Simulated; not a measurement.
# SnDy2B4Al6, PBEsol: a self-consistent calculation at fixed positions

Program: an electronic-structure code (development build), plane waves with its own PAW datasets. The cell is a known structure type with other elements put in, then strained and with its atoms displaced. It was generated, and needn't be a real material.

## Input

Lengths are in Å, energies in eV and positions fractional. Keys for the starting density, mixing and convergence are left out.

```yaml
crystal:
  lattice:
    - [3.973177, 0.006824, 0.002596]
    - [-1.980679, 3.466437, 0.004944]
    - [-1.974233, 1.182038, 16.026598]
  atoms:
    - { symbol: Sn, position: [0.93821, 0.056514, 0.990373] }
    - { symbol: Dy, position: [0.440547, 0.562095, 0.284722] }
    - { symbol: Dy, position: [0.610705, 0.408247, 0.691418] }
    - { symbol: B, position: [0.118146, 0.866641, 0.413255] }
    - { symbol: B, position: [0.842642, 0.115227, 0.585869] }
    - { symbol: B, position: [0.800013, 0.248631, 0.219469] }
    - { symbol: B, position: [0.231147, 0.736591, 0.803321] }
    - { symbol: Al, position: [0.688278, 0.352627, 0.050964] }
    - { symbol: Al, position: [0.358764, 0.693686, 0.938537] }
    - { symbol: Al, position: [0.085734, 0.972062, 0.146881] }
    - { symbol: Al, position: [0.935331, 0.060609, 0.847967] }
    - { symbol: Al, position: [0.823193, 0.163852, 0.447843] }
    - { symbol: Al, position: [0.178135, 0.870145, 0.551677] }
kpoints:
  mp_grid: { grid: [5, 5, 2], shift: [0.5, 0.0, 0.5] }
magnetization:
  spin_polarized: false
scf:
  occupations: { method: fermi_dirac, width: 0.0941 }
  lower_state_search: "off"
hamiltonian:
  pseudopotentials: { kind: paw }
  xc: pbesol
basis:
  ecutwfc: 420
```

## Result

- Free energy: -30686.4645 eV per cell, -2360.4973 eV per atom (its zero depends on the PAW datasets)
- Energy extrapolated to zero smearing: -30685.7216 eV per cell
- Valence electrons: 84
- k-points at the start of the run: 25
- Spin: not polarised

Electrons near each atom are the smooth valence density's integral over a sphere (radii in Å: Sn 1.40, Dy 1.40, B 1.15, Al 1.40). The spheres may overlap, only waves up to 11 Å⁻¹ are summed, and the values aren't ionic charges.

| Atom | Electrons |
|---|---|
| Sn 1 | 13.33 |
| Dy 2 | 17.93 |
| Dy 3 | 17.84 |
| B 4 | 2.54 |
| B 5 | 2.65 |
| B 6 | 2.54 |
| B 7 | 2.58 |
| Al 8 | 2.57 |
| Al 9 | 2.95 |
| Al 10 | 2.16 |
| Al 11 | 2.41 |
| Al 12 | 2.19 |
| Al 13 | 2.29 |

Long-wave Fourier components of the smooth valence density, as its integral over the cell times exp(-iG·r), in electrons:

| h k l | d, Å | Re | Im |
|---|---|---|---|
| 0 0 1 | 16.026 | 2.14 | 0.08 |
| 0 0 2 | 8.013 | -13.9 | -2.12 |
| 0 0 3 | 5.342 | 29.9 | 8.64 |
| 0 0 4 | 4.006 | 19.6 | 5.17 |
| 0 1 0 | 3.460 | -11.7 | -5.44 |
| 1 0 0 | 3.445 | -10.8 | 7.52 |
| 0 1 1 | 3.436 | 22.3 | 0.86 |
| 1 -1 -1 | 3.434 | -16.2 | 14.8 |
| 1 0 -1 | 3.417 | 23.8 | -1.72 |
| 1 -1 0 | 3.408 | 16.7 | 3.01 |
| 0 1 -1 | 3.330 | 2.70 | -3.46 |
| 1 0 1 | 3.321 | 1.35 | 3.48 |
| 1 -1 -2 | 3.310 | 8.73 | 4.70 |
| 0 1 2 | 3.268 | 18.6 | 1.06 |

This state isn't known to be the ground state.
